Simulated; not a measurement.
# Ag2K4As2, PBE: a self-consistent calculation at fixed positions

Program: an electronic-structure code (development build), plane waves with its own PAW datasets. The cell is a crystal's, with a point defect. It was generated, and needn't be a real material.

## Input

Lengths are in Å, energies in eV and positions fractional. Keys for the starting density, mixing and convergence are left out.

```yaml
crystal:
  lattice:
    - [5.036104, 4.028177, 0.012574]
    - [5.055889, -4.053208, 0.017939]
    - [-0.018332, 0.004078, -6.166341]
  atoms:
    - { symbol: Ag, position: [0.685798, 0.963263, 0.759859] }
    - { symbol: K, position: [0.306107, 0.028686, 0.26128] }
    - { symbol: K, position: [0.970283, 0.692338, 0.248239] }
    - { symbol: K, position: [0.030561, 0.307821, 0.75369] }
    - { symbol: K, position: [0.52354, 0.491149, 0.998259] }
    - { symbol: Ag, position: [0.502252, 0.502294, 0.484331] }
    - { symbol: As, position: [0.231318, 0.770825, 0.745633] }
    - { symbol: As, position: [0.755891, 0.259208, 0.246089] }
kpoints:
  mp_grid: { grid: [3, 3, 3], shift: [0.0, 0.5, 0.5] }
magnetization:
  spin_polarized: false
scf:
  occupations: { method: fermi_dirac }
  lower_state_search: "off"
hamiltonian:
  pseudopotentials: { kind: paw }
  xc: pbe
basis:
  ecutwfc: 420
```

## Result

- Free energy: -31043.9174 eV per cell, -3880.4897 eV per atom (its zero depends on the PAW datasets)
- Energy extrapolated to zero smearing: -31043.8758 eV per cell
- Valence electrons: 104
- k-points at the start of the run: 14
- Spin: not polarised

Electrons near each atom are the smooth valence density's integral over a sphere (radii in Å: Ag 1.40, K 1.40, As 1.40). The spheres may overlap, only waves up to 11 Å⁻¹ are summed, and the values aren't ionic charges.

| Atom | Electrons |
|---|---|
| Ag 1 | 17.83 |
| K 2 | 7.83 |
| K 3 | 7.84 |
| K 4 | 7.84 |
| K 5 | 8.12 |
| Ag 6 | 18.08 |
| As 7 | 13.88 |
| As 8 | 14.06 |

Long-wave Fourier components of the smooth valence density, as the integral over the cell of the density times exp(-iG·r), in electrons:

| h k l | d, Å | Re | Im |
|---|---|---|---|
| 0 1 0 | 6.323 | -4.84 | 2.35 |
| 1 0 0 | 6.293 | -17.1 | 10.2 |
| 0 0 1 | 6.166 | -8.83 | 8.03 |
| 1 1 0 | 5.046 | 28.7 | 4.66 |
| 0 1 -1 | 4.425 | 26.4 | -13.5 |
| 1 0 -1 | 4.410 | 2.09 | 4.13 |
| 0 1 1 | 4.404 | -7.93 | 11.5 |
| 1 0 1 | 4.398 | 15.7 | 1.30 |
| 1 -1 0 | 4.041 | -8.29 | 4.22 |
| 1 1 -1 | 3.917 | -1.28 | 7.95 |
| 1 1 1 | 3.894 | -16.7 | -6.15 |
| 1 -1 1 | 3.382 | -35.9 | -2.01 |
| 1 -1 -1 | 3.378 | 19.1 | 2.51 |
| 0 2 0 | 3.162 | 6.91 | 8.03 |

This state isn't known to be the ground state.
